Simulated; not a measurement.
# Co2Cr4, PBE: a self-consistent calculation at fixed positions

Program: an electronic-structure code (development build), plane waves with its own PAW datasets. The cell is strained, with displaced atoms. It was generated, and needn't be a real material.

## Input

Lengths are in Å, energies in eV and positions fractional. Keys for the starting density, mixing and convergence are left out.

```yaml
crystal:
  lattice:
    - [0.019775, 4.276799, 4.174688]
    - [4.18398, 0.050501, 4.143962]
    - [4.250228, 4.312322, -0.015748]
  atoms:
    - { symbol: Co, position: [0.971673, 0.002736, 0.028046] }
    - { symbol: Co, position: [0.291314, 0.243115, 0.236165] }
    - { symbol: Cr, position: [0.651613, 0.617087, 0.635615] }
    - { symbol: Cr, position: [0.107452, 0.640692, 0.658705] }
    - { symbol: Cr, position: [0.633755, 0.601584, 0.129425] }
    - { symbol: Cr, position: [0.67633, 0.137411, 0.566089] }
kpoints:
  mp_grid: { grid: [4, 4, 4], shift: [0.0, 0.5, 0.5] }
magnetization:
  spin_polarized: false
scf:
  occupations: { method: fermi_dirac }
  lower_state_search: "off"
hamiltonian:
  pseudopotentials: { kind: paw }
  xc: pbe
basis:
  ecutwfc: 420
```

## Result

- Free energy: -23746.1897 eV per cell, -3957.6983 eV per atom (its zero depends on the PAW datasets)
- Energy extrapolated to zero smearing: -23745.8239 eV per cell
- Valence electrons: 90
- k-points at the start of the run: 32
- Spin: not polarised

Electrons near each atom are the smooth valence density's integral over a sphere (radii in Å: Co 1.39, Cr 1.40). The spheres may overlap, only waves up to 11 Å⁻¹ are summed, and the values aren't ionic charges.

| Atom | Electrons |
|---|---|
| Co 1 | 15.77 |
| Co 2 | 15.75 |
| Cr 3 | 12.69 |
| Cr 4 | 12.70 |
| Cr 5 | 12.73 |
| Cr 6 | 12.74 |

Long-wave Fourier components of the smooth valence density, as its integral over the cell times exp(-iG·r), in electrons:

| h k l | d, Å | Re | Im |
|---|---|---|---|
| 0 0 1 | 4.911 | -0.77 | -2.63 |
| 1 1 1 | 4.886 | 0.49 | -2.15 |
| 1 0 0 | 4.857 | 0.21 | 9.74 |
| 0 1 0 | 4.809 | -2.34 | -0.21 |
| 1 0 1 | 4.269 | 0.20 | 2.74 |
| 0 1 1 | 4.206 | -8.36 | -4.66 |
| 1 1 0 | 4.167 | 4.08 | 4.62 |
| 1 1 2 | 3.027 | 24.0 | -1.54 |
| 2 1 1 | 2.987 | 24.0 | -1.91 |
| 1 0 -1 | 2.977 | 21.8 | -9.45 |
| 0 1 -1 | 2.976 | 25.8 | 5.92 |
| 1 -1 0 | 2.966 | 24.3 | -4.94 |
| 1 2 1 | 2.944 | 24.4 | 0.03 |
| 1 0 2 | 2.579 | 21.6 | 22.3 |

This state isn't known to be the ground state.
